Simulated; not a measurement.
# Ag4Ho2, PBE: a self-consistent calculation at fixed positions

Program: an electronic-structure code (development build), plane waves with its own PAW datasets. The cell is a known structure type with other elements put in, then strained and with its atoms displaced. It was generated, and needn't be a real material.

## Input

Lengths are in Å, energies in eV and positions fractional. Keys for the starting density, mixing and convergence are left out.

```yaml
crystal:
  lattice:
    - [-2.269203, 3.775635, 3.805584]
    - [4.701951, -0.057571, 0.148059]
    - [2.178557, 3.61622, -3.712183]
  atoms:
    - { symbol: Ag, position: [0.234273, 0.149182, 0.888189] }
    - { symbol: Ag, position: [0.598938, 0.169938, 0.269624] }
    - { symbol: Ag, position: [0.758531, 0.829709, 0.107961] }
    - { symbol: Ag, position: [0.394856, 0.84446, 0.732912] }
    - { symbol: Ho, position: [0.778435, 0.50808, 0.729677] }
    - { symbol: Ho, position: [0.201494, 0.474227, 0.272114] }
kpoints:
  mp_grid: { grid: [4, 5, 4], shift: [0.0, 0.0, 0.5] }
magnetization:
  spin_polarized: false
scf:
  occupations: { method: fermi_dirac }
  lower_state_search: "off"
hamiltonian:
  pseudopotentials: { kind: paw }
  xc: pbe
basis:
  ecutwfc: 420
```

## Result

- Free energy: -52997.4526 eV per cell, -8832.9088 eV per atom (its zero depends on the PAW datasets)
- Energy extrapolated to zero smearing: -52996.7327 eV per cell
- Valence electrons: 118
- k-points at the start of the run: 40
- Spin: not polarised

Electrons near each atom are the smooth valence density's integral over a sphere (radii in Å: Ag 1.40, Ho 1.40). The spheres may overlap, only waves up to 11 Å⁻¹ are summed, and the values aren't ionic charges.

| Atom | Electrons |
|---|---|
| Ag 1 | 18.25 |
| Ag 2 | 18.23 |
| Ag 3 | 18.21 |
| Ag 4 | 18.27 |
| Ho 5 | 18.91 |
| Ho 6 | 18.89 |

Long-wave Fourier components of the smooth valence density, as its integral over the cell times exp(-iG·r), in electrons:

| h k l | d, Å | Re | Im |
|---|---|---|---|
| 1 0 0 | 5.388 | -15.5 | 0.08 |
| 0 0 1 | 5.245 | 16.9 | 0.36 |
| 0 1 0 | 4.122 | -0.10 | -1.43 |
| 1 -1 0 | 4.009 | -5.65 | -2.99 |
| 0 1 1 | 3.916 | 2.08 | 3.68 |
| 1 -1 -1 | 3.889 | -5.14 | 0.00 |
| 1 0 -1 | 3.826 | -2.54 | 1.42 |
| 1 0 1 | 3.694 | 9.22 | -0.83 |
| 1 1 0 | 2.836 | -25.8 | -2.83 |
| 0 1 -1 | 2.826 | 22.1 | -0.50 |
| 1 -1 1 | 2.762 | 42.6 | -1.04 |
| 1 1 1 | 2.740 | 42.2 | 1.48 |
| 2 -1 0 | 2.727 | 36.7 | 3.76 |
| 2 -1 -1 | 2.713 | -29.7 | 0.06 |

This state isn't known to be the ground state.
